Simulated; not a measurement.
# Ag2Sn2Dy2, PBE +U: a self-consistent calculation at fixed positions

Program: an electronic-structure code (development build), plane waves with its own PAW datasets. The cell matches entry 7209333 of the Crystallography Open Database, at 1.033 times its volume per atom.

## Input

Lengths are in Å, energies in eV and positions fractional. Keys for the starting density, mixing and convergence are left out.

```yaml
crystal:
  lattice:
    - [4.733555, 0.0, 0.0]
    - [-2.366778, 4.099382, 0.0]
    - [0.0, 0.0, 7.423282]
  atoms:
    - { symbol: Ag, position: [0.6667, 0.3333, 0.30797] }
    - { symbol: Ag, position: [0.3334, 0.6667, 0.80797] }
    - { symbol: Sn, position: [0.6667, 0.3333, 0.72] }
    - { symbol: Sn, position: [0.3334, 0.6667, 0.22] }
    - { symbol: Dy, position: [0.0, 0.0, 0.0], spin: 5, spin_axis: [0.44721, 0.0, 0.89443] }
    - { symbol: Dy, position: [0.0, 0.0, 0.5], spin: 5, spin_axis: [0.44721, 0.0, -0.89443] }
kpoints:
  mp_grid: { grid: [5, 5, 3], shift: [0.0, 0.0, 0.0] }
magnetization:
  noncollinear: true
  spin_orbit: false
scf:
  occupations: { method: fermi_dirac }
hamiltonian:
  pseudopotentials: { kind: paw }
  xc: pbe
  hubbard:
    sites: [{ species: Dy, l: f, u_eff: 6.22 }]
    projectors: all-electron-ortho-atomic
basis:
  ecutwfc: 420
```

## Result

- Free energy: -48442.4445 eV per cell, -8073.7407 eV per atom (its zero depends on the PAW datasets)
- Energy extrapolated to zero smearing: -48442.4245 eV per cell
- Valence electrons: 106
- k-points at the start of the run: 75
- Spin: spinor wavefunctions
- Total spin moment of the cell: about (0.3, 0.0, 10.1) μB

Electrons near each atom are the smooth valence density's integral over a sphere (radii in Å: Ag 1.40, Sn 1.40, Dy 1.40). The spheres may overlap, only waves up to 11 Å⁻¹ are summed, and the values aren't ionic charges. The spin moments are the program's own, under a smooth weight round each atom that overlaps its neighbours', so an atom can show some of a neighbour's spin and they needn't add up to the total.

| Atom | Electrons | Spin moment (x, y, z), μB |
|---|---|---|
| Ag 1 | 18.17 | 0.00, 0.00, -0.01 |
| Ag 2 | 18.17 | 0.00, 0.00, -0.01 |
| Sn 3 | 12.37 | 0.00, 0.00, -0.02 |
| Sn 4 | 12.37 | 0.00, 0.00, -0.02 |
| Dy 5 | 17.66 | 0.09, 0.00, 4.88 |
| Dy 6 | 17.66 | 0.23, 0.00, 4.88 |

Eigenvalues of the Hubbard occupation matrices (spin and orbital together):

- Dy 5 4f: 0.00 0.00 0.00 0.00 0.01 1.00 1.00 1.00 1.00 1.00 1.00 1.00 1.00 1.00
- Dy 6 4f: 0.00 0.00 0.00 0.00 0.01 1.00 1.00 1.00 1.00 1.00 1.00 1.00 1.00 1.00

Long-wave Fourier components of the smooth valence density, as its integral over the cell times exp(-iG·r), in electrons:

| h k l | d, Å | Re | Im |
|---|---|---|---|
| 0 1 0 | 4.099 | 4.67 | 0.00 |
| 1 -1 0 | 4.099 | 4.65 | 0.01 |
| 1 0 0 | 4.099 | 4.65 | 0.01 |
| 0 0 2 | 3.712 | -10.9 | 12.1 |
| 0 1 1 | 3.589 | -6.89 | 11.8 |
| 0 1 -1 | 3.589 | 6.89 | 11.8 |
| 1 -1 1 | 3.589 | -6.89 | 11.8 |
| 1 -1 -1 | 3.589 | 6.90 | 11.8 |
| 1 0 1 | 3.589 | 6.89 | -11.8 |
| 1 0 -1 | 3.589 | -6.90 | -11.8 |
| 0 1 2 | 2.751 | 39.0 | -5.04 |
| 0 1 -2 | 2.751 | 39.0 | 5.04 |
| 1 -1 2 | 2.751 | 39.0 | -5.05 |
| 1 -1 -2 | 2.751 | 39.0 | 5.04 |

This state isn't known to be the ground state. An open f shell has many self-consistent states, and a run often ends in a higher one.
